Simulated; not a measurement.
# La2O2F2, PBE: a self-consistent calculation at fixed positions

Program: an electronic-structure code (development build), plane waves with its own PAW datasets. The cell matches entry 9009071 of the Crystallography Open Database, at 0.996 times its volume per atom.

## Input

Lengths are in Å, energies in eV and positions fractional. Keys for the starting density, mixing and convergence are left out.

```yaml
crystal:
  lattice:
    - [4.045817, 0.0, 0.0]
    - [-2.022909, 3.503782, 0.0]
    - [-2.022909, 1.167924, 6.728711]
  atoms:
    - { symbol: La, position: [0.242, 0.758, 0.726] }
    - { symbol: La, position: [0.758, 0.242, 0.274] }
    - { symbol: O, position: [0.37, 0.63, 0.11] }
    - { symbol: O, position: [0.63, 0.37, 0.89] }
    - { symbol: F, position: [0.122, 0.878, 0.366] }
    - { symbol: F, position: [0.878, 0.122, 0.634] }
kpoints:
  mp_grid: { grid: [5, 5, 3], shift: [0.5, 0.5, 0.5] }
magnetization:
  spin_polarized: false
scf:
  occupations: { method: fermi_dirac }
  lower_state_search: "off"
hamiltonian:
  pseudopotentials: { kind: paw }
  xc: pbe
basis:
  ecutwfc: 420
```

## Result

- Free energy: -15261.2882 eV per cell, -2543.5480 eV per atom (its zero depends on the PAW datasets)
- Energy extrapolated to zero smearing: -15261.2881 eV per cell
- Valence electrons: 48
- k-points at the start of the run: 24
- Spin: not polarised

Electrons near each atom are the smooth valence density's integral over a sphere (radii in Å: La 1.40, O 0.95, F 0.96). The spheres may overlap, only waves up to 11 Å⁻¹ are summed, and the values aren't ionic charges.

| Atom | Electrons |
|---|---|
| La 1 | 8.22 |
| La 2 | 8.22 |
| O 3 | 5.57 |
| O 4 | 5.57 |
| F 5 | 6.78 |
| F 6 | 6.78 |

Long-wave Fourier components of the smooth valence density, as its integral over the cell times exp(-iG·r), in electrons:

| h k l | d, Å | Re | Im |
|---|---|---|---|
| 0 0 1 | 6.729 | -2.31 | 0.00 |
| 0 1 0 | 3.452 | 2.12 | 0.00 |
| 1 0 0 | 3.452 | 2.12 | 0.00 |
| 1 -1 -1 | 3.452 | 2.12 | 0.00 |
| 0 0 2 | 3.364 | -8.82 | 0.00 |
| 0 1 1 | 3.310 | -9.60 | 0.00 |
| 1 0 -1 | 3.310 | -9.60 | 0.00 |
| 1 -1 0 | 3.310 | -9.60 | 0.00 |
| 0 1 -1 | 2.878 | -12.2 | 0.00 |
| 1 0 1 | 2.878 | -12.2 | 0.00 |
| 1 -1 -2 | 2.878 | -12.2 | 0.00 |
| 0 1 2 | 2.646 | -1.12 | 0.00 |
| 1 0 -2 | 2.646 | -1.12 | 0.00 |
| 1 -1 1 | 2.646 | -1.12 | 0.00 |

This state isn't known to be the ground state.
